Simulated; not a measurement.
# SeSc, PBE: a self-consistent calculation at fixed positions

Program: an electronic-structure code (development build), plane waves with its own PAW datasets. The cell is a known structure type with other elements put in, at an estimated volume. It was generated, and needn't be a real material.

## Input

Lengths are in Å, energies in eV and positions fractional. Keys for the starting density, mixing and convergence are left out.

```yaml
crystal:
  lattice:
    - [0.0, 2.821569, 2.821569]
    - [2.821569, 0.0, 2.821569]
    - [2.821569, 2.821569, 0.0]
  atoms:
    - { symbol: Se, position: [0.5, 0.5, 0.5] }
    - { symbol: Sc, position: [0.0, 0.0, 0.0] }
kpoints:
  mp_grid: { grid: [6, 6, 6], shift: [0.0, 0.0, 0.0] }
magnetization:
  spin_polarized: false
scf:
  occupations: { method: fermi_dirac }
  lower_state_search: "off"
hamiltonian:
  pseudopotentials: { kind: paw }
  xc: pbe
basis:
  ecutwfc: 420
```

## Result

- Free energy: -7608.0283 eV per cell, -3804.0141 eV per atom (its zero depends on the PAW datasets)
- Energy extrapolated to zero smearing: -7608.0056 eV per cell
- Valence electrons: 27
- k-points at the start of the run: 16
- Spin: not polarised

Electrons near each atom are the smooth valence density's integral over a sphere (radii in Å: Se 1.40, Sc 1.40). The spheres may overlap, only waves up to 11 Å⁻¹ are summed, and the values aren't ionic charges.

| Atom | Electrons |
|---|---|
| Se 1 | 15.10 |
| Sc 2 | 9.47 |

Long-wave Fourier components of the smooth valence density, as its integral over the cell times exp(-iG·r), in electrons:

| h k l | d, Å | Re | Im |
|---|---|---|---|
| 0 0 1 | 3.258 | -4.76 | 0.00 |
| 0 1 0 | 3.258 | -4.76 | 0.00 |
| 1 0 0 | 3.258 | -4.76 | 0.00 |
| 1 1 1 | 3.258 | -4.76 | 0.00 |
| 0 1 1 | 2.822 | 16.4 | 0.00 |
| 1 0 1 | 2.822 | 16.4 | 0.00 |
| 1 1 0 | 2.822 | 16.4 | 0.00 |
| 0 1 -1 | 1.995 | 11.8 | 0.00 |
| 1 0 -1 | 1.995 | 11.8 | 0.00 |
| 1 1 2 | 1.995 | 11.8 | 0.00 |
| 1 -1 0 | 1.995 | 11.8 | 0.00 |
| 1 2 1 | 1.995 | 11.8 | 0.00 |
| 2 1 1 | 1.995 | 11.8 | 0.00 |
| 0 1 2 | 1.702 | -3.32 | 0.00 |

This state isn't known to be the ground state.
